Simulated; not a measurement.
# Ca2IP, PBE: a self-consistent calculation at fixed positions

Program: an electronic-structure code (development build), plane waves with its own PAW datasets. The cell is strained, with displaced atoms. It was generated, and needn't be a real material.

## Input

Lengths are in Å, energies in eV and positions fractional. Keys for the starting density, mixing and convergence are left out.

```yaml
crystal:
  lattice:
    - [4.399419, -0.032681, -0.055962]
    - [-2.228012, 3.771906, 0.027217]
    - [-2.305183, 1.266682, 7.393646]
  atoms:
    - { symbol: Ca, position: [0.163372, 0.730934, 0.685323] }
    - { symbol: Ca, position: [0.766664, 0.202376, 0.319893] }
    - { symbol: I, position: [0.039643, 0.037966, 0.989531] }
    - { symbol: P, position: [0.507064, 0.411995, 0.525271] }
kpoints:
  mp_grid: { grid: [5, 5, 3], shift: [0.0, 0.5, 0.0] }
magnetization:
  spin_polarized: false
scf:
  occupations: { method: cold, width: 0.0217 }
  lower_state_search: "off"
hamiltonian:
  pseudopotentials: { kind: paw }
  xc: pbe
basis:
  ecutwfc: 420
```

## Result

- Free energy: -11907.5287 eV per cell, -2976.8822 eV per atom (its zero depends on the PAW datasets)
- Energy extrapolated to zero smearing: -11907.5287 eV per cell
- Valence electrons: 42
- k-points at the start of the run: 38
- Spin: not polarised

Electrons near each atom are the smooth valence density's integral over a sphere (radii in Å: Ca 1.40, I 1.40, P 1.39). The spheres may overlap, only waves up to 11 Å⁻¹ are summed, and the values aren't ionic charges.

| Atom | Electrons |
|---|---|
| Ca 1 | 8.55 |
| Ca 2 | 8.39 |
| I 3 | 15.14 |
| P 4 | 4.58 |

Long-wave Fourier components of the smooth valence density, as the integral over the cell of the density times exp(-iG·r), in electrons:

| h k l | d, Å | Re | Im |
|---|---|---|---|
| 0 0 1 | 7.364 | 3.76 | 1.87 |
| 1 -1 -1 | 3.778 | 9.53 | 0.39 |
| 1 0 0 | 3.703 | 12.8 | -1.92 |
| 0 1 0 | 3.703 | 10.3 | -4.04 |
| 0 0 2 | 3.682 | 5.79 | 0.97 |
| 1 0 -1 | 3.593 | 1.35 | -6.33 |
| 1 -1 0 | 3.586 | 2.14 | -1.77 |
| 0 1 1 | 3.555 | 2.01 | -3.32 |
| 1 -1 -2 | 3.175 | 23.2 | -1.68 |
| 0 1 -1 | 3.106 | 21.2 | 0.47 |
| 1 0 1 | 3.082 | 20.3 | -0.60 |
| 1 0 -2 | 2.901 | 12.8 | -2.72 |
| 0 1 2 | 2.860 | 15.4 | -0.14 |
| 1 -1 1 | 2.859 | 16.6 | 1.56 |

This state isn't known to be the ground state.
